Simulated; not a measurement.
# Cr5VIr2, r2SCAN: a self-consistent calculation at fixed positions

Program: an electronic-structure code (development build), plane waves with its own PAW datasets. The cell is a crystal's, with a point defect. It was generated, and needn't be a real material.

## Input

Lengths are in Å, energies in eV and positions fractional. Keys for the starting density, mixing and convergence are left out.

```yaml
crystal:
  lattice:
    - [4.658562, -0.011172, -0.013514]
    - [-0.011172, 4.646194, -9.5e-05]
    - [-0.013514, -9.5e-05, 4.645494]
  atoms:
    - { symbol: Cr, position: [0.251429, 0.998537, 0.494642] }
    - { symbol: V, position: [0.501084, 0.757926, 0.99745] }
    - { symbol: Cr, position: [0.756387, 0.984083, 0.498734] }
    - { symbol: Cr, position: [0.506488, 0.257777, 0.008519] }
    - { symbol: Cr, position: [0.991508, 0.505002, 0.752915] }
    - { symbol: Cr, position: [0.009089, 0.497092, 0.25782] }
    - { symbol: Ir, position: [0.996482, 0.999439, 0.009235] }
    - { symbol: Ir, position: [0.50162, 0.519568, 0.512969] }
kpoints:
  mp_grid: { grid: [4, 4, 4], shift: [0.0, 0.5, 0.0] }
magnetization:
  spin_polarized: false
scf:
  occupations: { method: gaussian, width: 0.0491 }
  lower_state_search: "off"
hamiltonian:
  pseudopotentials: { kind: paw }
  xc: r2scan
basis:
  ecutwfc: 500
```

## Result

- Free energy: -43727.7000 eV per cell, -5465.9625 eV per atom (its zero depends on the PAW datasets)
- Energy extrapolated to zero smearing: -43727.6937 eV per cell
- Valence electrons: 117
- k-points at the start of the run: 32
- Spin: not polarised

Electrons near each atom are the smooth valence density's integral over a sphere (radii in Å: Cr 1.40, V 1.40, Ir 1.40). The spheres may overlap, only waves up to 11 Å⁻¹ are summed, and the values aren't ionic charges.

| Atom | Electrons |
|---|---|
| Cr 1 | 13.91 |
| V 2 | 12.78 |
| Cr 3 | 13.96 |
| Cr 4 | 13.87 |
| Cr 5 | 13.92 |
| Cr 6 | 13.91 |
| Ir 7 | 16.40 |
| Ir 8 | 16.42 |

Long-wave Fourier components of the smooth valence density, as its integral over the cell times exp(-iG·r), in electrons:

| h k l | d, Å | Re | Im |
|---|---|---|---|
| 1 0 0 | 4.659 | 1.40 | 0.93 |
| 0 1 0 | 4.646 | 0.01 | 2.06 |
| 0 0 1 | 4.645 | -1.41 | -0.62 |
| 1 0 -1 | 3.299 | 3.44 | 1.76 |
| 1 -1 0 | 3.298 | 2.62 | 0.16 |
| 0 1 -1 | 3.285 | 3.14 | -1.52 |
| 0 1 1 | 3.285 | 0.60 | -5.33 |
| 1 1 0 | 3.282 | 1.38 | 0.03 |
| 1 0 1 | 3.280 | 0.74 | -0.47 |
| 1 -1 -1 | 2.694 | -1.48 | -2.02 |
| 1 1 -1 | 2.686 | 0.21 | 2.24 |
| 1 -1 1 | 2.684 | -0.47 | -1.63 |
| 1 1 1 | 2.675 | 2.21 | 2.53 |
| 2 0 0 | 2.329 | 29.0 | 0.14 |

This state isn't known to be the ground state.
